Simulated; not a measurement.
# ClBrN2Hf2, PBE: a self-consistent calculation at fixed positions

Program: an electronic-structure code (development build), plane waves with its own PAW datasets. The cell is a crystal's, with a point defect. It was generated, and needn't be a real material.

## Input

Lengths are in Å, energies in eV and positions fractional. Keys for the starting density, mixing and convergence are left out.

```yaml
crystal:
  lattice:
    - [4.037858, -0.000216, -2.0e-05]
    - [-0.000186, 3.49263, 0.00093]
    - [-4.1e-05, 0.002257, 8.476963]
  atoms:
    - { symbol: Cl, position: [0.206857, 0.229024, 0.341843] }
    - { symbol: Br, position: [0.731118, 0.715153, 0.674665] }
    - { symbol: "N", position: [0.246259, 0.205601, 0.969437] }
    - { symbol: "N", position: [0.75824, 0.757573, 0.02121] }
    - { symbol: Hf, position: [0.24593, 0.776711, 0.106894] }
    - { symbol: Hf, position: [0.708529, 0.266262, 0.900651] }
kpoints:
  mp_grid: { grid: [5, 5, 2], shift: [0.5, 0.5, 0.5] }
magnetization:
  spin_polarized: false
scf:
  occupations: { method: fermi_dirac }
  lower_state_search: "off"
hamiltonian:
  pseudopotentials: { kind: paw }
  xc: pbe
basis:
  ecutwfc: 420
```

## Result

- Free energy: -36082.6061 eV per cell, -6013.7677 eV per atom (its zero depends on the PAW datasets)
- Energy extrapolated to zero smearing: -36082.6061 eV per cell
- Valence electrons: 76
- k-points at the start of the run: 25
- Spin: not polarised

Electrons near each atom are the smooth valence density's integral over a sphere (radii in Å: Cl 1.28, Br 1.40, N 1.02, Hf 1.40). The spheres may overlap, only waves up to 11 Å⁻¹ are summed, and the values aren't ionic charges.

| Atom | Electrons |
|---|---|
| Cl 1 | 6.23 |
| Br 2 | 6.24 |
| N 3 | 5.24 |
| N 4 | 5.19 |
| Hf 5 | 24.46 |
| Hf 6 | 24.69 |

Long-wave Fourier components of the smooth valence density, as its integral over the cell times exp(-iG·r), in electrons:

| h k l | d, Å | Re | Im |
|---|---|---|---|
| 0 0 1 | 8.477 | 42.0 | -0.42 |
| 0 0 2 | 4.239 | 14.8 | 0.89 |
| 1 0 0 | 4.038 | -3.63 | -0.98 |
| 1 0 -1 | 3.645 | 24.8 | 5.31 |
| 1 0 1 | 3.645 | -32.5 | -3.98 |
| 0 1 0 | 3.493 | 2.25 | -0.68 |
| 0 1 1 | 3.230 | 18.8 | -3.74 |
| 0 1 -1 | 3.229 | -14.6 | 4.05 |
| 1 0 -2 | 2.924 | 23.7 | 4.80 |
| 1 0 2 | 2.924 | -26.3 | -2.32 |
| 0 0 3 | 2.826 | -0.41 | 0.43 |
| 0 1 2 | 2.696 | 38.4 | -4.48 |
| 0 1 -2 | 2.695 | -36.0 | 1.77 |
| 1 -1 0 | 2.642 | -19.2 | -9.41 |

This state isn't known to be the ground state.
